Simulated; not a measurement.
# Cu2S2, PBE +U: a self-consistent calculation at fixed positions

Program: an electronic-structure code (development build), plane waves with its own PAW datasets. The cell is a known structure type with other elements put in, at an estimated volume. It was generated, and needn't be a real material.

## Input

Lengths are in Å, energies in eV and positions fractional. Keys for the starting density, mixing and convergence are left out.

```yaml
crystal:
  lattice:
    - [5.06427924, 2.53213962, 2.53213962]
    - [2.53213962, 5.06427924, 2.53213962]
    - [2.53213962, 2.53213962, 5.06427924]
  atoms:
    - { symbol: Cu, position: [0.0, 0.0, 0.0], spin: 1.0 }
    - { symbol: Cu, position: [0.5, 0.5, 0.5], spin: 1.0 }
    - { symbol: S, position: [0.25, 0.25, 0.25] }
    - { symbol: S, position: [0.75, 0.75, 0.75] }
kpoints:
  mp_grid: { grid: [6, 6, 6], shift: [0.0, 0.0, 0.0] }
magnetization:
  spin_polarized: true
scf:
  occupations: { method: fermi_dirac }
hamiltonian:
  pseudopotentials: { kind: paw }
  xc: pbe
  hubbard:
    projectors: all-electron-ortho-atomic
    sites: [{ species: Cu, l: d, u_eff: 2.41 }]
basis:
  ecutwfc: 420
```

## Result

- Free energy: -15053.8249 eV per cell, -3763.4562 eV per atom (its zero depends on the PAW datasets)
- Energy extrapolated to zero smearing: -15053.7767 eV per cell
- Valence electrons: 50
- k-points at the start of the run: 32
- Spin: collinear, with every site's spin moment under 0.01 μB

Electrons near each atom are the smooth valence density's integral over a sphere (radii in Å: Cu 1.40, S 1.32). The spheres may overlap, only waves up to 11 Å⁻¹ are summed, and the values aren't ionic charges.

| Atom | Electrons |
|---|---|
| Cu 1 | 18.35 |
| Cu 2 | 18.35 |
| S 3 | 5.24 |
| S 4 | 5.24 |

Long-wave Fourier components of the smooth valence density, as its integral over the cell times exp(-iG·r), in electrons:

| h k l | d, Å | Re | Im |
|---|---|---|---|
| 0 1 1 | 2.924 | 23.8 | 0.00 |
| 2 2 2 | 2.924 | 23.8 | 0.00 |
| 1 0 1 | 2.924 | 23.8 | 0.00 |
| 1 1 0 | 2.924 | 23.8 | 0.00 |
| 1 1 2 | 2.532 | 30.2 | 0.00 |
| 1 2 1 | 2.532 | 30.2 | 0.00 |
| 2 1 1 | 2.532 | 30.2 | 0.00 |
| 1 0 -1 | 1.790 | 21.6 | 0.00 |
| 1 -1 0 | 1.790 | 21.6 | 0.00 |
| 2 3 3 | 1.790 | 21.6 | 0.00 |
| 3 2 3 | 1.790 | 21.6 | 0.00 |
| 3 3 2 | 1.790 | 21.6 | 0.00 |
| 0 1 -1 | 1.790 | 21.6 | 0.00 |
| 1 3 2 | 1.527 | 17.6 | 0.00 |

This state isn't known to be the ground state.
